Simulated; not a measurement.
# Sb4Ag4Mg4, a composed functional: a self-consistent calculation at fixed positions

Program: an electronic-structure code (development build), plane waves with its own PAW datasets. The cell is a slab in vacuum. It was generated, and needn't be a real material.

## Input

Lengths are in Å, energies in eV and positions fractional. Keys for the starting density, mixing and convergence are left out.

```yaml
crystal:
  lattice:
    - [6.656726, 0.0, 0.0]
    - [0.135511, 6.059512, 0.0]
    - [0.0, 0.0, 21.43621587]
  atoms:
    - { symbol: Sb, position: [0.756955, 0.879611, 0.48035614] }
    - { symbol: Sb, position: [0.734249, 0.370477, 0.60181618] }
    - { symbol: Sb, position: [0.246337, 0.412285, 0.46249187] }
    - { symbol: Sb, position: [0.226011, 0.872697, 0.60216508] }
    - { symbol: Ag, position: [0.980508, 0.634794, 0.39652521] }
    - { symbol: Ag, position: [0.012873, 0.143495, 0.5179572] }
    - { symbol: Ag, position: [0.020855, 0.14439, 0.39771745] }
    - { symbol: Ag, position: [0.006176, 0.619849, 0.53336599] }
    - { symbol: Mg, position: [0.355221, 0.860339, 0.46756589] }
    - { symbol: Mg, position: [0.313222, 0.33569, 0.59994805] }
    - { symbol: Mg, position: [0.655901, 0.404827, 0.45882749] }
    - { symbol: Mg, position: [0.67755, 0.915911, 0.60347479] }
kpoints:
  mp_grid: { grid: [3, 3, 1], shift: [0.5, 0.0, 0.0] }
magnetization:
  spin_polarized: false
scf:
  occupations: { method: fermi_dirac }
  lower_state_search: "off"
hamiltonian:
  pseudopotentials: { kind: paw }
  xc: { exchange: r2scan, correlation: pbe }
efield:
  axis: 3
  dipole_correction: true
  amplitude: -0.029
basis:
  ecutwfc: 500
```

## Result

- Free energy: -64111.4820 eV per cell, -5342.6235 eV per atom (its zero depends on the PAW datasets)
- Energy extrapolated to zero smearing: -64111.4236 eV per cell
- Valence electrons: 176
- k-points at the start of the run: 5
- Spin: not polarised

Electrons near each atom are the smooth valence density's integral over a sphere (radii in Å: Sb 1.40, Ag 1.40, Mg 1.40). The spheres may overlap, only waves up to 11 Å⁻¹ are summed, and the values aren't ionic charges.

| Atom | Electrons |
|---|---|
| Sb 1 | 13.45 |
| Sb 2 | 13.19 |
| Sb 3 | 13.46 |
| Sb 4 | 13.22 |
| Ag 5 | 18.10 |
| Ag 6 | 18.43 |
| Ag 7 | 18.09 |
| Ag 8 | 18.45 |
| Mg 9 | 8.86 |
| Mg 10 | 8.76 |
| Mg 11 | 8.81 |
| Mg 12 | 8.79 |

Long-wave Fourier components of the smooth valence density, as the integral over the cell of the density times exp(-iG·r), in electrons:

| h k l | d, Å | Re | Im |
|---|---|---|---|
| 0 0 1 | 21.436 | -155 | 3.10 |
| 0 0 2 | 10.718 | 102 | -3.60 |
| 0 0 3 | 7.145 | -39.4 | 0.69 |
| 1 0 0 | 6.655 | 52.4 | -1.97 |
| 1 0 1 | 6.356 | -47.0 | -14.9 |
| 1 0 -1 | 6.356 | -45.3 | 18.5 |
| 0 1 0 | 6.059 | -2.71 | -1.66 |
| 0 1 1 | 5.831 | 2.84 | 4.44 |
| 0 1 -1 | 5.831 | 2.40 | -2.31 |
| 1 0 2 | 5.654 | 31.7 | 22.1 |
| 1 0 -2 | 5.654 | 29.0 | -24.7 |
| 0 0 4 | 5.359 | -8.73 | 4.39 |
| 0 1 2 | 5.275 | -2.31 | -4.78 |
| 0 1 -2 | 5.275 | -2.13 | 5.75 |

This state isn't known to be the ground state.
